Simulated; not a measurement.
# Rb2SiNaF6, HSE06: a self-consistent calculation at fixed positions

Program: an electronic-structure code (development build), plane waves with its own PAW datasets. The cell is a known structure type with other elements put in, at an estimated volume. It was generated, and needn't be a real material.

## Input

Lengths are in Å, energies in eV and positions fractional. Keys for the starting density, mixing and convergence are left out.

```yaml
crystal:
  lattice:
    - [0.0, 4.284036, 4.284036]
    - [4.284036, 0.0, 4.284036]
    - [4.284036, 4.284036, 0.0]
  atoms:
    - { symbol: Rb, position: [0.25, 0.25, 0.25] }
    - { symbol: Rb, position: [0.75, 0.75, 0.75] }
    - { symbol: Si, position: [0.0, 0.0, 0.0] }
    - { symbol: Na, position: [0.5, 0.5, 0.5] }
    - { symbol: F, position: [0.765, 0.235, 0.235] }
    - { symbol: F, position: [0.235, 0.765, 0.235] }
    - { symbol: F, position: [0.235, 0.765, 0.765] }
    - { symbol: F, position: [0.765, 0.235, 0.765] }
    - { symbol: F, position: [0.235, 0.235, 0.765] }
    - { symbol: F, position: [0.765, 0.765, 0.235] }
kpoints:
  mp_grid: { grid: [2, 2, 2], shift: [0, 0, 0] }
magnetization:
  spin_polarized: false
scf:
  occupations: { method: fermi_dirac }
hamiltonian:
  pseudopotentials: { kind: paw }
  xc: hse06
basis:
  ecutwfc: 420
```

## Result

The hybrid ran on the mesh above. Its free energy and density were then corrected to a 4×4×4 mesh, by adding the change that a PBE run showed between the two meshes.

- Free energy: -13520.3110 eV per cell, -1352.0311 eV per atom (its zero depends on the PAW datasets)
- Valence electrons: 73
- k-points at the start of the run: 3
- Spin: not polarised

Electrons near each atom are the smooth valence density's integral over a sphere (radii in Å: Rb 1.40, Si 1.40, Na 1.40, F 0.96). The spheres may overlap, only waves up to 11 Å⁻¹ are summed, and the values aren't ionic charges.

| Atom | Electrons |
|---|---|
| Rb 1 | 7.46 |
| Rb 2 | 7.46 |
| Si 3 | 3.45 |
| Na 4 | 8.45 |
| F 5 | 6.72 |
| F 6 | 6.72 |
| F 7 | 6.72 |
| F 8 | 6.72 |
| F 9 | 6.72 |
| F 10 | 6.72 |

Long-wave Fourier components of the smooth valence density, as its integral over the cell times exp(-iG·r), in electrons:

| h k l | d, Å | Re | Im |
|---|---|---|---|
| 0 0 1 | 4.947 | -1.94 | 0.00 |
| 0 1 0 | 4.947 | -1.94 | 0.00 |
| 1 0 0 | 4.947 | -1.94 | 0.00 |
| 1 1 1 | 4.947 | -1.94 | 0.00 |
| 0 1 1 | 4.284 | 10.3 | 0.00 |
| 1 0 1 | 4.284 | 10.3 | 0.00 |
| 1 1 0 | 4.284 | 10.3 | 0.00 |
| 0 1 -1 | 3.029 | 5.28 | 0.00 |
| 1 0 -1 | 3.029 | 5.28 | 0.00 |
| 1 1 2 | 3.029 | 5.28 | 0.00 |
| 1 2 1 | 3.029 | 5.28 | 0.00 |
| 1 -1 0 | 3.029 | 5.28 | 0.00 |
| 2 1 1 | 3.029 | 5.28 | 0.00 |
| 0 1 2 | 2.583 | -6.68 | 0.00 |

This state isn't known to be the ground state.
